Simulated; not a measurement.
# O8Th2Si2, r2SCAN: a self-consistent calculation at fixed positions

Program: an electronic-structure code (development build), plane waves with its own PAW datasets. The cell matches entry 4031204 of the Crystallography Open Database, at 1.016 times its volume per atom.

## Input

Lengths are in Å, energies in eV and positions fractional. Keys for the starting density, mixing and convergence are left out.

```yaml
crystal:
  lattice:
    - [-3.592464, 3.592464, 3.170796]
    - [3.592464, -3.592464, 3.170796]
    - [3.592464, 3.592464, -3.170796]
  atoms:
    - { symbol: O, position: [0.526, 0.357, 0.169] }
    - { symbol: O, position: [0.107, 0.438, 0.331] }
    - { symbol: O, position: [0.188, 0.357, 0.831] }
    - { symbol: O, position: [0.107, 0.776, 0.669] }
    - { symbol: O, position: [0.224, 0.893, 0.331] }
    - { symbol: O, position: [0.643, 0.474, 0.831] }
    - { symbol: O, position: [0.562, 0.893, 0.669] }
    - { symbol: O, position: [0.643, 0.812, 0.169] }
    - { symbol: Th, position: [0.0, 0.0, 0.0] }
    - { symbol: Th, position: [0.75, 0.25, 0.5] }
    - { symbol: Si, position: [0.5, 0.5, 0.0] }
    - { symbol: Si, position: [0.25, 0.75, 0.5] }
kpoints:
  mp_grid: { grid: [4, 4, 4], shift: [0.5, 0.5, 0.5] }
magnetization:
  spin_polarized: false
scf:
  occupations: { method: fermi_dirac, width: 0.142 }
  lower_state_search: "off"
hamiltonian:
  pseudopotentials: { kind: paw }
  xc: r2scan
basis:
  ecutwfc: 500
```

## Result

- Free energy: -32335.0057 eV per cell, -2694.5838 eV per atom (its zero depends on the PAW datasets)
- Energy extrapolated to zero smearing: -32335.0057 eV per cell
- Valence electrons: 80
- k-points at the start of the run: 11
- Spin: not polarised

Electrons near each atom are the smooth valence density's integral over a sphere (radii in Å: O 0.95, Th 1.40, Si 1.40). The spheres may overlap, only waves up to 11 Å⁻¹ are summed, and the values aren't ionic charges.

| Atom | Electrons |
|---|---|
| O 1 | 5.95 |
| O 2 | 5.95 |
| O 3 | 5.95 |
| O 4 | 5.95 |
| O 5 | 5.95 |
| O 6 | 5.95 |
| O 7 | 5.95 |
| O 8 | 5.95 |
| Th 9 | 8.34 |
| Th 10 | 8.34 |
| Si 11 | 9.60 |
| Si 12 | 9.60 |

Long-wave Fourier components of the smooth valence density, as its integral over the cell times exp(-iG·r), in electrons:

| h k l | d, Å | Re | Im |
|---|---|---|---|
| 0 1 0 | 4.755 | -0.88 | 0.88 |
| 0 1 -1 | 4.755 | -0.88 | -0.88 |
| 1 0 0 | 4.755 | -0.88 | -0.88 |
| 1 0 -1 | 4.755 | -0.88 | 0.88 |
| 1 -1 -1 | 3.592 | 22.6 | 0.00 |
| 1 -1 1 | 3.592 | 22.6 | 0.00 |
| 1 -2 0 | 2.866 | -4.15 | 4.15 |
| 0 1 1 | 2.866 | -4.15 | -4.15 |
| 0 1 -2 | 2.866 | -4.15 | 4.15 |
| 1 0 1 | 2.866 | -4.15 | 4.15 |
| 1 0 -2 | 2.866 | -4.15 | -4.15 |
| 1 -2 1 | 2.866 | -4.15 | -4.15 |
| 2 -1 0 | 2.866 | -4.15 | 4.15 |
| 2 -1 -1 | 2.866 | -4.15 | -4.15 |

This state isn't known to be the ground state.
